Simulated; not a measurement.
# PtAs2Cl6, a composed functional: a self-consistent calculation at fixed positions

Program: an electronic-structure code (development build), plane waves with its own PAW datasets. The cell is a known structure type with other elements put in, at an estimated volume, with no exact symmetry. It was generated, and needn't be a real material.

## Input

Lengths are in Å, energies in eV and positions fractional. Keys for the starting density, mixing and convergence are left out.

```yaml
crystal:
  lattice:
    - [0.00088933, 4.49395286, 4.49091562]
    - [4.47568776, 0.01310875, 4.4786972]
    - [4.49129975, 4.49734543, -0.00250324]
  atoms:
    - { symbol: Pt, position: [0.981042, 0.019253, 0.003266] }
    - { symbol: As, position: [0.242274, 0.232156, 0.221698] }
    - { symbol: As, position: [0.757282, 0.730192, 0.759027] }
    - { symbol: Cl, position: [0.794015, 0.241791, 0.22804] }
    - { symbol: Cl, position: [0.249198, 0.777187, 0.212492] }
    - { symbol: Cl, position: [0.225271, 0.777954, 0.771289] }
    - { symbol: Cl, position: [0.771802, 0.256737, 0.776915] }
    - { symbol: Cl, position: [0.24796, 0.239614, 0.749427] }
    - { symbol: Cl, position: [0.7361, 0.782904, 0.235382] }
kpoints:
  mp_grid: { grid: [4, 4, 4], shift: [0.5, 0.5, 0.5] }
magnetization:
  spin_polarized: false
scf:
  occupations: { method: fermi_dirac, width: 0.0264 }
  lower_state_search: "off"
hamiltonian:
  pseudopotentials: { kind: paw }
  xc: { exchange: { rpbe: 0.83, b88: 0.17 }, correlation: pbesol }
basis:
  ecutwfc: 420
```

## Result

- Free energy: -28804.8846 eV per cell, -3200.5427 eV per atom (its zero depends on the PAW datasets)
- Energy extrapolated to zero smearing: -28804.8776 eV per cell
- Valence electrons: 90
- k-points at the start of the run: 32
- Spin: not polarised

Electrons near each atom are the smooth valence density's integral over a sphere (radii in Å: Pt 1.40, As 1.40, Cl 1.28). The spheres may overlap, only waves up to 11 Å⁻¹ are summed, and the values aren't ionic charges.

| Atom | Electrons |
|---|---|
| Pt 1 | 18.63 |
| As 2 | 13.45 |
| As 3 | 13.45 |
| Cl 4 | 6.60 |
| Cl 5 | 6.41 |
| Cl 6 | 6.43 |
| Cl 7 | 6.73 |
| Cl 8 | 6.34 |
| Cl 9 | 6.37 |

Long-wave Fourier components of the smooth valence density, as its integral over the cell times exp(-iG·r), in electrons:

| h k l | d, Å | Re | Im |
|---|---|---|---|
| 0 0 1 | 5.188 | 22.0 | 0.02 |
| 1 1 1 | 5.184 | 14.1 | -1.41 |
| 1 0 0 | 5.183 | 18.6 | 1.49 |
| 0 1 0 | 5.164 | 18.0 | -2.01 |
| 1 0 1 | 4.489 | 0.28 | 0.62 |
| 1 1 0 | 4.486 | -0.30 | -5.65 |
| 0 1 1 | 4.483 | 0.29 | -6.61 |
| 1 1 2 | 3.178 | 23.6 | 6.38 |
| 2 1 1 | 3.177 | 23.6 | 4.32 |
| 1 0 -1 | 3.176 | 24.3 | 0.07 |
| 0 1 -1 | 3.170 | 24.4 | 1.42 |
| 1 -1 0 | 3.166 | 23.9 | 0.86 |
| 1 2 1 | 3.166 | 23.0 | 4.24 |
| 2 1 2 | 2.710 | 12.3 | 2.62 |

This state isn't known to be the ground state.
